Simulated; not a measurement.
# SbMgAg, PBE: a self-consistent calculation at fixed positions

Program: an electronic-structure code (development build), plane waves with its own PAW datasets. The cell is a known structure type with other elements put in, at an estimated volume. It was generated, and needn't be a real material.

## Input

Lengths are in Å, energies in eV and positions fractional. Keys for the starting density, mixing and convergence are left out.

```yaml
crystal:
  lattice:
    - [0.0, 3.23322, 3.23322]
    - [3.23322, 0.0, 3.23322]
    - [3.23322, 3.23322, 0.0]
  atoms:
    - { symbol: Sb, position: [0.0, 0.0, 0.0] }
    - { symbol: Mg, position: [0.5, 0.5, 0.5] }
    - { symbol: Ag, position: [0.25, 0.25, 0.25] }
kpoints:
  mp_grid: { grid: [5, 5, 5], shift: [0.0, 0.0, 0.0] }
magnetization:
  spin_polarized: false
scf:
  occupations: { method: fermi_dirac }
  lower_state_search: "off"
hamiltonian:
  pseudopotentials: { kind: paw }
  xc: pbe
basis:
  ecutwfc: 420
```

## Result

- Free energy: -15999.4702 eV per cell, -5333.1567 eV per atom (its zero depends on the PAW datasets)
- Energy extrapolated to zero smearing: -15999.4600 eV per cell
- Valence electrons: 44
- k-points at the start of the run: 10
- Spin: not polarised

Electrons near each atom are the smooth valence density's integral over a sphere (radii in Å: Sb 1.40, Mg 1.40, Ag 1.40). The spheres may overlap, only waves up to 11 Å⁻¹ are summed, and the values aren't ionic charges.

| Atom | Electrons |
|---|---|
| Sb 1 | 13.18 |
| Mg 2 | 8.85 |
| Ag 3 | 18.25 |

Long-wave Fourier components of the smooth valence density, as the integral over the cell of the density times exp(-iG·r), in electrons:

| h k l | d, Å | Re | Im |
|---|---|---|---|
| 0 0 1 | 3.733 | 2.74 | -14.4 |
| 0 1 0 | 3.733 | 2.74 | -14.4 |
| 1 0 0 | 3.733 | 2.74 | -14.4 |
| 1 1 1 | 3.733 | 2.74 | 14.4 |
| 0 1 1 | 3.233 | 3.43 | 0.00 |
| 1 0 1 | 3.233 | 3.43 | 0.00 |
| 1 1 0 | 3.233 | 3.43 | 0.00 |
| 0 1 -1 | 2.286 | 22.8 | 0.00 |
| 1 0 -1 | 2.286 | 22.8 | 0.00 |
| 1 1 2 | 2.286 | 22.8 | 0.00 |
| 1 2 1 | 2.286 | 22.8 | 0.00 |
| 1 -1 0 | 2.286 | 22.8 | 0.00 |
| 2 1 1 | 2.286 | 22.8 | 0.00 |
| 0 1 2 | 1.950 | -0.02 | 7.96 |

This state isn't known to be the ground state.
